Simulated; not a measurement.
# Ge6Mn6Lu, PBE: a self-consistent calculation at fixed positions

Program: an electronic-structure code (development build), plane waves with its own PAW datasets. The cell is disordered. It was generated, and needn't be a real material.

## Input

Lengths are in Å, energies in eV and positions fractional. Keys for the starting density, mixing and convergence are left out.

```yaml
crystal:
  lattice:
    - [5.646573, 0.474152, 0.641391]
    - [0.799051, 6.629394, 0.630048]
    - [-0.932891, -0.510767, 5.041776]
  atoms:
    - { symbol: Ge, position: [0.577791, 0.188935, 0.554442] }
    - { symbol: Ge, position: [0.377793, 0.990067, 0.759727] }
    - { symbol: Ge, position: [0.31354, 0.399667, 0.932773] }
    - { symbol: Ge, position: [0.486627, 0.679105, 0.97222] }
    - { symbol: Mn, position: [0.421706, 0.540735, 0.512333] }
    - { symbol: Mn, position: [0.585829, 0.97373, 0.183596] }
    - { symbol: Mn, position: [0.715728, 0.767124, 0.590907] }
    - { symbol: Mn, position: [0.105022, 0.815082, 0.301003] }
    - { symbol: Mn, position: [0.912612, 0.565682, 0.030575] }
    - { symbol: Mn, position: [0.180662, 0.276137, 0.321941] }
    - { symbol: Lu, position: [0.937389, 0.100391, 0.911882] }
    - { symbol: Ge, position: [0.682736, 0.360361, 0.220509] }
    - { symbol: Ge, position: [0.121722, 0.727444, 0.75192] }
kpoints:
  mp_grid: { grid: [3, 3, 4], shift: [0.0, 0.5, 0.0] }
magnetization:
  spin_polarized: false
scf:
  occupations: { method: fermi_dirac }
  lower_state_search: "off"
hamiltonian:
  pseudopotentials: { kind: paw }
  xc: pbe
basis:
  ecutwfc: 420
```

## Result

- Free energy: -63884.0682 eV per cell, -4914.1591 eV per atom (its zero depends on the PAW datasets)
- Energy extrapolated to zero smearing: -63883.7348 eV per cell
- Valence electrons: 199
- k-points at the start of the run: 19
- Spin: not polarised

Electrons near each atom are the smooth valence density's integral over a sphere (radii in Å: Ge 1.40, Mn 1.40, Lu 1.40). The spheres may overlap, only waves up to 11 Å⁻¹ are summed, and the values aren't ionic charges.

| Atom | Electrons |
|---|---|
| Ge 1 | 13.69 |
| Ge 2 | 13.59 |
| Ge 3 | 13.47 |
| Ge 4 | 13.77 |
| Mn 5 | 15.05 |
| Mn 6 | 14.73 |
| Mn 7 | 14.69 |
| Mn 8 | 14.43 |
| Mn 9 | 14.87 |
| Mn 10 | 14.51 |
| Lu 11 | 23.30 |
| Ge 12 | 13.56 |
| Ge 13 | 13.86 |

Long-wave Fourier components of the smooth valence density, as its integral over the cell times exp(-iG·r), in electrons:

| h k l | d, Å | Re | Im |
|---|---|---|---|
| 0 1 0 | 6.556 | 2.49 | 6.40 |
| 1 0 0 | 5.560 | -11.1 | -3.67 |
| 0 0 1 | 5.137 | 17.2 | 4.05 |
| 1 1 0 | 4.760 | 9.24 | 13.2 |
| 0 1 -1 | 4.066 | 14.0 | -13.7 |
| 0 1 1 | 4.021 | -13.7 | 6.40 |
| 1 0 -1 | 3.919 | 14.1 | 5.30 |
| 1 -1 0 | 3.860 | 4.18 | 6.79 |
| 1 0 1 | 3.642 | 29.2 | 2.87 |
| 1 1 -1 | 3.622 | 4.65 | -22.4 |
| 1 1 1 | 3.374 | 2.68 | -9.82 |
| 0 2 0 | 3.278 | -7.69 | -10.2 |
| 1 -1 -1 | 3.154 | 3.86 | 10.7 |
| 1 2 0 | 3.124 | -2.14 | -7.74 |

This state isn't known to be the ground state.
